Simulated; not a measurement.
# Pr4Si10, a composed functional: a self-consistent calculation at fixed positions

Program: an electronic-structure code (development build), plane waves with its own PAW datasets. The cell is a known structure type with other elements put in, at an estimated volume. It was generated, and needn't be a real material.

## Input

Lengths are in Å, energies in eV and positions fractional. Keys for the starting density, mixing and convergence are left out.

```yaml
crystal:
  lattice:
    - [4.097262, 0.0, 0.0]
    - [2.048631, -15.871236, 0.0]
    - [0.0, 0.0, -4.156668]
  atoms:
    - { symbol: Pr, position: [0.4322, 0.1356, 0.0] }
    - { symbol: Pr, position: [0.5678, 0.8644, 0.0] }
    - { symbol: Pr, position: [0.2975, 0.405, 0.0] }
    - { symbol: Pr, position: [0.7025, 0.595, 0.0] }
    - { symbol: Si, position: [0.0, 0.0, 0.0] }
    - { symbol: Si, position: [0.5, 0.0, 0.5] }
    - { symbol: Si, position: [0.1368, 0.7264, 0.0] }
    - { symbol: Si, position: [0.8632, 0.2736, 0.0] }
    - { symbol: Si, position: [0.3617, 0.2766, 0.5] }
    - { symbol: Si, position: [0.6383, 0.7234, 0.5] }
    - { symbol: Si, position: [0.0713, 0.8574, 0.5] }
    - { symbol: Si, position: [0.9287, 0.1426, 0.5] }
    - { symbol: Si, position: [0.2224, 0.5552, 0.5] }
    - { symbol: Si, position: [0.7776, 0.4448, 0.5] }
kpoints:
  mp_grid: { grid: [5, 2, 4], shift: [0.5, 0.0, 0.0] }
magnetization:
  spin_polarized: false
scf:
  occupations: { method: fermi_dirac }
  lower_state_search: standard
hamiltonian:
  pseudopotentials: { kind: paw }
  xc: { exchange: r2scan, correlation: pbe }
basis:
  ecutwfc: 500
```

## Result

- Free energy: -34182.0384 eV per cell, -2441.5742 eV per atom (its zero depends on the PAW datasets)
- Energy extrapolated to zero smearing: -34181.6585 eV per cell
- Valence electrons: 92
- k-points at the start of the run: 18
- Spin: not polarised

Electrons near each atom are the smooth valence density's integral over a sphere (radii in Å: Pr 1.40, Si 1.40). The spheres may overlap, only waves up to 11 Å⁻¹ are summed, and the values aren't ionic charges.

| Atom | Electrons |
|---|---|
| Pr 1 | 10.59 |
| Pr 2 | 10.59 |
| Pr 3 | 10.53 |
| Pr 4 | 10.53 |
| Si 5 | 3.17 |
| Si 6 | 3.15 |
| Si 7 | 3.18 |
| Si 8 | 3.18 |
| Si 9 | 3.16 |
| Si 10 | 3.16 |
| Si 11 | 3.20 |
| Si 12 | 3.20 |
| Si 13 | 3.28 |
| Si 14 | 3.28 |

Long-wave Fourier components of the smooth valence density, as its integral over the cell times exp(-iG·r), in electrons:

| h k l | d, Å | Re | Im |
|---|---|---|---|
| 0 1 0 | 15.871 | -1.41 | 0.00 |
| 0 2 0 | 7.936 | 2.99 | 0.00 |
| 0 3 0 | 5.290 | -9.12 | 0.00 |
| 0 0 1 | 4.157 | 24.2 | 0.00 |
| 1 0 0 | 4.064 | -14.9 | 0.00 |
| 1 1 0 | 4.064 | -14.9 | 0.00 |
| 0 1 1 | 4.021 | -1.21 | 0.00 |
| 0 1 -1 | 4.021 | -1.21 | 0.00 |
| 0 4 0 | 3.968 | -19.4 | 0.00 |
| 1 2 0 | 3.821 | 6.36 | 0.00 |
| 1 -1 0 | 3.821 | 6.36 | 0.00 |
| 0 2 1 | 3.682 | 1.36 | 0.00 |
| 0 2 -1 | 3.682 | 1.36 | 0.00 |
| 1 3 0 | 3.443 | -5.80 | 0.00 |

This state isn't known to be the ground state.
